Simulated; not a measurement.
# Mn2O4V2, PBE +U: a self-consistent calculation at fixed positions

Program: an electronic-structure code (development build), plane waves with its own PAW datasets. The cell is a known structure type with other elements put in, at an estimated volume. It was generated, and needn't be a real material.

## Input

Lengths are in Å, energies in eV and positions fractional. Keys for the starting density, mixing and convergence are left out.

```yaml
crystal:
  lattice:
    - [1.52129076, 2.6349533, 0.0]
    - [-1.52128976, 0.87832111, 5.356538]
    - [3.04258052, -1.75663219, 5.356538]
  atoms:
    - { symbol: Mn, position: [0.0, 0.0, 0.5], spin: 4.5 }
    - { symbol: Mn, position: [0.5, 0.5, 0.0], spin: 4.5 }
    - { symbol: O, position: [0.0, 0.2122, 0.1061] }
    - { symbol: O, position: [0.5, 0.7122, 0.6061] }
    - { symbol: O, position: [0.0, 0.7878, 0.8939] }
    - { symbol: O, position: [0.5, 0.2878, 0.3939] }
    - { symbol: V, position: [0.0, 0.0, 0.0], spin: -2.0 }
    - { symbol: V, position: [0.5, 0.5, 0.5], spin: -2.0 }
kpoints:
  mp_grid: { grid: [6, 4, 4], shift: [0.5, 0.0, 0.5] }
magnetization:
  spin_polarized: true
scf:
  occupations: { method: fermi_dirac }
hamiltonian:
  pseudopotentials: { kind: paw }
  xc: pbe
  hubbard: { projectors: atomic, sites: [{ species: V, l: d, u_eff: 1.87 }] }
basis:
  ecutwfc: 420
```

## Result

- Free energy: -15888.0548 eV per cell, -1986.0069 eV per atom (its zero depends on the PAW datasets)
- Energy extrapolated to zero smearing: -15888.0085 eV per cell
- Valence electrons: 80
- k-points at the start of the run: 48 (the crystal's symmetry wasn't imposed)
- Spin: collinear
- Total spin moment of the cell: about 0.0 μB

Electrons near each atom are the smooth valence density's integral over a sphere (radii in Å: Mn 1.40, O 0.95, V 1.40). The spheres may overlap, only waves up to 11 Å⁻¹ are summed, and the values aren't ionic charges. The spin moments are the program's own, from other spheres that don't overlap.

| Atom | Electrons | Spin moment, μB |
|---|---|---|
| Mn 1 | 15.06 | -3.57 |
| Mn 2 | 15.06 | 3.57 |
| O 3 | 5.90 | -0.03 |
| O 4 | 5.90 | 0.03 |
| O 5 | 5.90 | -0.03 |
| O 6 | 5.90 | 0.03 |
| V 7 | 13.52 | 1.19 |
| V 8 | 13.52 | -1.19 |

Long-wave Fourier components of the smooth valence density, as its integral over the cell times exp(-iG·r), in electrons:

| h k l | d, Å | Re | Im |
|---|---|---|---|
| 0 1 1 | 5.356 | -13.1 | 0.00 |
| 0 2 2 | 2.678 | 23.9 | 0.00 |
| 1 0 -1 | 2.600 | 8.66 | 0.00 |
| 1 0 1 | 2.600 | 8.66 | 0.00 |
| 0 1 -1 | 2.600 | 8.64 | 0.00 |
| 1 1 0 | 2.504 | 36.4 | 0.00 |
| 1 -1 0 | 2.504 | 36.4 | 0.00 |
| 0 0 2 | 2.504 | 36.4 | 0.00 |
| 1 1 2 | 2.203 | 17.1 | 0.00 |
| 0 2 0 | 2.203 | 17.0 | 0.00 |
| 1 -1 -2 | 2.203 | 17.1 | 0.00 |
| 1 2 1 | 2.038 | -16.1 | 0.00 |
| 1 -2 -1 | 2.038 | -16.1 | 0.00 |
| 0 1 3 | 2.038 | -16.0 | 0.00 |

This state isn't known to be the ground state.
